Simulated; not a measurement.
# Bi2Ag2Cs4, PBE: a self-consistent calculation at fixed positions

Program: an electronic-structure code (development build), plane waves with its own PAW datasets. The cell is a known structure type with other elements put in, at an estimated volume, with no exact symmetry. It was generated, and needn't be a real material.

## Input

Lengths are in Å, energies in eV and positions fractional. Keys for the starting density, mixing and convergence are left out.

```yaml
crystal:
  lattice:
    - [5.68108456, 4.62065707, 0.07748619]
    - [5.53539311, -4.43706566, 0.05694499]
    - [-0.08058246, -0.01551605, -6.46319748]
  atoms:
    - { symbol: Bi, position: [0.243286, 0.752564, 0.738664] }
    - { symbol: Bi, position: [0.766367, 0.218151, 0.252841] }
    - { symbol: Ag, position: [0.502921, 0.484157, 0.983999] }
    - { symbol: Ag, position: [0.510384, 0.491451, 0.511893] }
    - { symbol: Cs, position: [0.693004, 0.977869, 0.747048] }
    - { symbol: Cs, position: [0.312582, 0.00219, 0.240202] }
    - { symbol: Cs, position: [0.980159, 0.668465, 0.257365] }
    - { symbol: Cs, position: [0.009819, 0.33141, 0.765385] }
kpoints:
  mp_grid: { grid: [3, 3, 3], shift: [0.5, 0.0, 0.5] }
magnetization:
  spin_polarized: false
scf:
  occupations: { method: cold, width: 0.0554 }
  lower_state_search: "off"
hamiltonian:
  pseudopotentials: { kind: paw }
  xc: pbe
basis:
  ecutwfc: 420
```

## Result

- Free energy: -62659.4928 eV per cell, -7832.4366 eV per atom (its zero depends on the PAW datasets)
- Energy extrapolated to zero smearing: -62659.4928 eV per cell
- Valence electrons: 104
- k-points at the start of the run: 14
- Spin: not polarised

Electrons near each atom are the smooth valence density's integral over a sphere (radii in Å: Bi 1.40, Ag 1.40, Cs 1.40). The spheres may overlap, only waves up to 11 Å⁻¹ are summed, and the values aren't ionic charges.

| Atom | Electrons |
|---|---|
| Bi 1 | 12.95 |
| Bi 2 | 12.93 |
| Ag 3 | 17.96 |
| Ag 4 | 17.97 |
| Cs 5 | 6.70 |
| Cs 6 | 6.70 |
| Cs 7 | 6.70 |
| Cs 8 | 6.70 |

Long-wave Fourier components of the smooth valence density, as its integral over the cell times exp(-iG·r), in electrons:

| h k l | d, Å | Re | Im |
|---|---|---|---|
| 1 0 0 | 7.158 | -24.2 | 1.96 |
| 0 1 0 | 6.935 | -24.9 | -1.56 |
| 0 0 1 | 6.462 | -0.56 | 2.97 |
| 1 1 0 | 5.605 | 45.7 | 2.21 |
| 1 0 -1 | 4.842 | -13.5 | 2.71 |
| 0 1 -1 | 4.756 | 13.9 | 2.88 |
| 1 0 1 | 4.752 | 13.7 | -3.92 |
| 0 1 1 | 4.700 | -13.6 | -6.94 |
| 1 -1 0 | 4.527 | 1.72 | -0.89 |
| 1 1 -1 | 4.286 | -1.10 | -2.16 |
| 1 1 1 | 4.184 | -1.35 | 2.97 |
| 1 -1 -1 | 3.715 | 12.7 | -2.27 |
| 1 -1 1 | 3.701 | -11.3 | 2.74 |
| 2 0 0 | 3.579 | 11.6 | -0.54 |

This state isn't known to be the ground state.
